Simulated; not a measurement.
# S4GeHgRu2, PBE: a self-consistent calculation at fixed positions

Program: an electronic-structure code (development build), plane waves with its own PAW datasets. The cell is a known structure type with other elements put in, then strained and with its atoms displaced. It was generated, and needn't be a real material.

## Input

Lengths are in Å, energies in eV and positions fractional. Keys for the starting density, mixing and convergence are left out.

```yaml
crystal:
  lattice:
    - [-0.042165, 5.661311, -0.03355]
    - [5.610809, -0.042165, 0.066652]
    - [2.720295, 2.841801, -5.437491]
  atoms:
    - { symbol: S, position: [0.403702, 0.389173, 0.728956] }
    - { symbol: S, position: [0.600062, 0.189997, 0.241491] }
    - { symbol: S, position: [0.886964, 0.902471, 0.73541] }
    - { symbol: S, position: [0.142695, 0.608481, 0.276839] }
    - { symbol: Ge, position: [0.492035, 0.413945, 0.010587] }
    - { symbol: Hg, position: [0.047307, 0.987633, 0.991489] }
    - { symbol: Ru, position: [0.725439, 0.267571, 0.51126] }
    - { symbol: Ru, position: [0.252002, 0.748422, 0.514854] }
kpoints:
  mp_grid: { grid: [4, 4, 4], shift: [0.0, 0.0, 0.0] }
magnetization:
  spin_polarized: false
scf:
  occupations: { method: fermi_dirac }
  lower_state_search: "off"
hamiltonian:
  pseudopotentials: { kind: paw }
  xc: pbe
basis:
  ecutwfc: 420
```

## Result

- Free energy: -33470.9669 eV per cell, -4183.8709 eV per atom (its zero depends on the PAW datasets)
- Energy extrapolated to zero smearing: -33470.8680 eV per cell
- Valence electrons: 90
- k-points at the start of the run: 36
- Spin: not polarised

Electrons near each atom are the smooth valence density's integral over a sphere (radii in Å: S 1.32, Ge 1.40, Hg 1.40, Ru 1.40). The spheres may overlap, only waves up to 11 Å⁻¹ are summed, and the values aren't ionic charges.

| Atom | Electrons |
|---|---|
| S 1 | 5.80 |
| S 2 | 5.74 |
| S 3 | 5.34 |
| S 4 | 5.39 |
| Ge 5 | 13.42 |
| Hg 6 | 18.67 |
| Ru 7 | 15.24 |
| Ru 8 | 15.04 |

Long-wave Fourier components of the smooth valence density, as its integral over the cell times exp(-iG·r), in electrons:

| h k l | d, Å | Re | Im |
|---|---|---|---|
| 0 0 1 | 5.453 | 0.59 | 2.33 |
| 1 0 1 | 5.048 | 5.00 | -2.41 |
| 0 1 0 | 5.036 | 3.18 | -6.31 |
| 1 0 0 | 5.000 | 0.73 | -6.02 |
| 0 1 1 | 4.941 | 6.81 | -1.91 |
| 1 -1 0 | 4.014 | 1.06 | -14.8 |
| 1 1 1 | 3.955 | 0.76 | 4.12 |
| 1 -1 1 | 3.272 | 40.2 | 2.33 |
| 1 1 0 | 3.215 | 43.7 | 14.3 |
| 1 -1 -1 | 3.195 | 41.4 | -16.3 |
| 1 1 2 | 3.189 | 40.4 | -11.3 |
| 0 1 -1 | 3.084 | 7.34 | -6.75 |
| 1 0 2 | 3.075 | 2.37 | -0.25 |
| 1 0 -1 | 3.043 | 4.04 | -5.18 |

This state isn't known to be the ground state.
